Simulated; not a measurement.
# BeC4O4, r2SCAN: a self-consistent calculation at fixed positions

Program: an electronic-structure code (development build), plane waves with its own PAW datasets. The system is an isolated atom, molecule or cluster in a periodic box.

## Input

Lengths are in Å, energies in eV and positions fractional. Keys for the starting density, mixing and convergence are left out.

```yaml
crystal:
  lattice:
    - [11.555224, 0.0, 0.0]
    - [0.0, 11.626241, 0.0]
    - [0.0, 0.0, 11.552708]
  atoms:
    - { symbol: Be, position: [0.497617785, 0.467165722, 0.546473871] }
    - { symbol: C, position: [0.390325832, 0.411756958, 0.632114372] }
    - { symbol: O, position: [0.313541863, 0.380379327, 0.686389839] }
    - { symbol: C, position: [0.540194388, 0.599747068, 0.59821373] }
    - { symbol: O, position: [0.573310415, 0.688373358, 0.626752869] }
    - { symbol: C, position: [0.449962419, 0.481804925, 0.409234866] }
    - { symbol: O, position: [0.41890868, 0.488816832, 0.313610161] }
    - { symbol: C, position: [0.61630527, 0.370658062, 0.549466253] }
    - { symbol: O, position: [0.686458137, 0.311626642, 0.552892223] }
kpoints:
  mp_grid: { grid: [1, 1, 1], shift: [0.0, 0.0, 0.0] }
magnetization:
  spin_polarized: false
scf:
  occupations: { method: methfessel_paxton, width: 0.026 }
  lower_state_search: "off"
hamiltonian:
  pseudopotentials: { kind: paw }
  xc: r2scan
basis:
  ecutwfc: 500
```

## Result

- Free energy: -3364.6110 eV per cell, -373.8457 eV per atom (its zero depends on the PAW datasets)
- Energy extrapolated to zero smearing: -3364.6095 eV per cell
- Valence electrons: 42
- k-points at the start of the run: 1
- Spin: not polarised

Electrons near each atom are the smooth valence density's integral over a sphere (radii in Å: Be 1.31, C 1.06, O 0.95). The spheres may overlap, only waves up to 11 Å⁻¹ are summed, and the values aren't ionic charges.

| Atom | Electrons |
|---|---|
| Be 1 | 3.47 |
| C 2 | 4.86 |
| O 3 | 6.00 |
| C 4 | 4.84 |
| O 5 | 6.00 |
| C 6 | 4.78 |
| O 7 | 5.96 |
| C 8 | 5.29 |
| O 9 | 6.15 |

Long-wave Fourier components of the smooth valence density, as its integral over the cell times exp(-iG·r), in electrons:

| h k l | d, Å | Re | Im |
|---|---|---|---|
| 0 1 0 | 11.626 | -29.1 | -7.63 |
| 1 0 0 | 11.555 | -29.9 | -0.55 |
| 0 0 1 | 11.553 | -28.4 | 10.7 |
| 1 1 0 | 8.196 | 20.2 | 5.73 |
| 1 -1 0 | 8.196 | 23.2 | 3.38 |
| 0 1 1 | 8.195 | 20.9 | 1.57 |
| 0 1 -1 | 8.195 | 16.9 | 9.65 |
| 1 0 1 | 8.170 | 19.0 | -9.45 |
| 1 0 -1 | 8.170 | 21.8 | 1.25 |
| 1 1 1 | 6.684 | -14.4 | -4.05 |
| 1 1 -1 | 6.684 | -17.8 | 1.59 |
| 1 -1 1 | 6.684 | -13.5 | 5.64 |
| 1 -1 -1 | 6.684 | -11.7 | -3.96 |
| 0 2 0 | 5.813 | 4.99 | 10.7 |

This state isn't known to be the ground state.
